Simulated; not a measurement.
# Ge4YCs, a composed functional: a self-consistent calculation at fixed positions

Program: an electronic-structure code (development build), plane waves with its own PAW datasets. The cell is a known structure type with other elements put in, at an estimated volume. It was generated, and needn't be a real material.

## Input

Lengths are in Å, energies in eV and positions fractional. Keys for the starting density, mixing and convergence are left out.

```yaml
crystal:
  lattice:
    - [4.732061, 0.0, 0.0]
    - [-2.366031, 4.098087, 0.0]
    - [0.0, 0.0, 7.532625]
  atoms:
    - { symbol: Ge, position: [0.6667, 0.3333, 0.22249] }
    - { symbol: Ge, position: [0.6666, 0.3333, 0.77751] }
    - { symbol: Ge, position: [0.3333, 0.6667, 0.30839] }
    - { symbol: Ge, position: [0.3334, 0.6667, 0.69161] }
    - { symbol: "Y", position: [0.0, 0.0, 0.0] }
    - { symbol: Cs, position: [0.0, 0.0, 0.5] }
kpoints:
  mp_grid: { grid: [5, 5, 3], shift: [0.0, 0.0, 0.0] }
magnetization:
  spin_polarized: false
scf:
  occupations: { method: gaussian, width: 0.1099 }
  lower_state_search: "off"
hamiltonian:
  pseudopotentials: { kind: paw }
  xc:
    exchange: { pbe: { weight: 1.0, kappa: 0.787, mu: 0.2588 } }
    correlation: lyp
basis:
  ecutwfc: 420
```

## Result

- Free energy: -26823.4849 eV per cell, -4470.5808 eV per atom (its zero depends on the PAW datasets)
- Energy extrapolated to zero smearing: -26823.4698 eV per cell
- Valence electrons: 76
- k-points at the start of the run: 24
- Spin: not polarised

Electrons near each atom are the smooth valence density's integral over a sphere (radii in Å: Ge 1.40, Y 1.40, Cs 1.40). The spheres may overlap, only waves up to 11 Å⁻¹ are summed, and the values aren't ionic charges.

| Atom | Electrons |
|---|---|
| Ge 1 | 12.82 |
| Ge 2 | 12.82 |
| Ge 3 | 12.82 |
| Ge 4 | 12.82 |
| Y 5 | 8.82 |
| Cs 6 | 6.89 |

Long-wave Fourier components of the smooth valence density, as its integral over the cell times exp(-iG·r), in electrons:

| h k l | d, Å | Re | Im |
|---|---|---|---|
| 0 0 1 | 7.533 | -2.81 | 0.00 |
| 0 1 0 | 4.098 | -10.7 | -0.09 |
| 1 -1 0 | 4.098 | -10.8 | -0.09 |
| 1 0 0 | 4.098 | -10.8 | 0.09 |
| 0 0 2 | 3.766 | -25.7 | 0.00 |
| 0 1 1 | 3.600 | 4.14 | -9.83 |
| 0 1 -1 | 3.600 | 4.14 | -9.83 |
| 1 -1 1 | 3.600 | 4.14 | -9.81 |
| 1 -1 -1 | 3.600 | 4.14 | -9.83 |
| 1 0 1 | 3.600 | 4.14 | 9.81 |
| 1 0 -1 | 3.600 | 4.14 | 9.83 |
| 0 1 2 | 2.773 | 22.8 | 3.18 |
| 0 1 -2 | 2.773 | 22.8 | 3.18 |
| 1 0 2 | 2.773 | 22.8 | -3.18 |

This state isn't known to be the ground state.
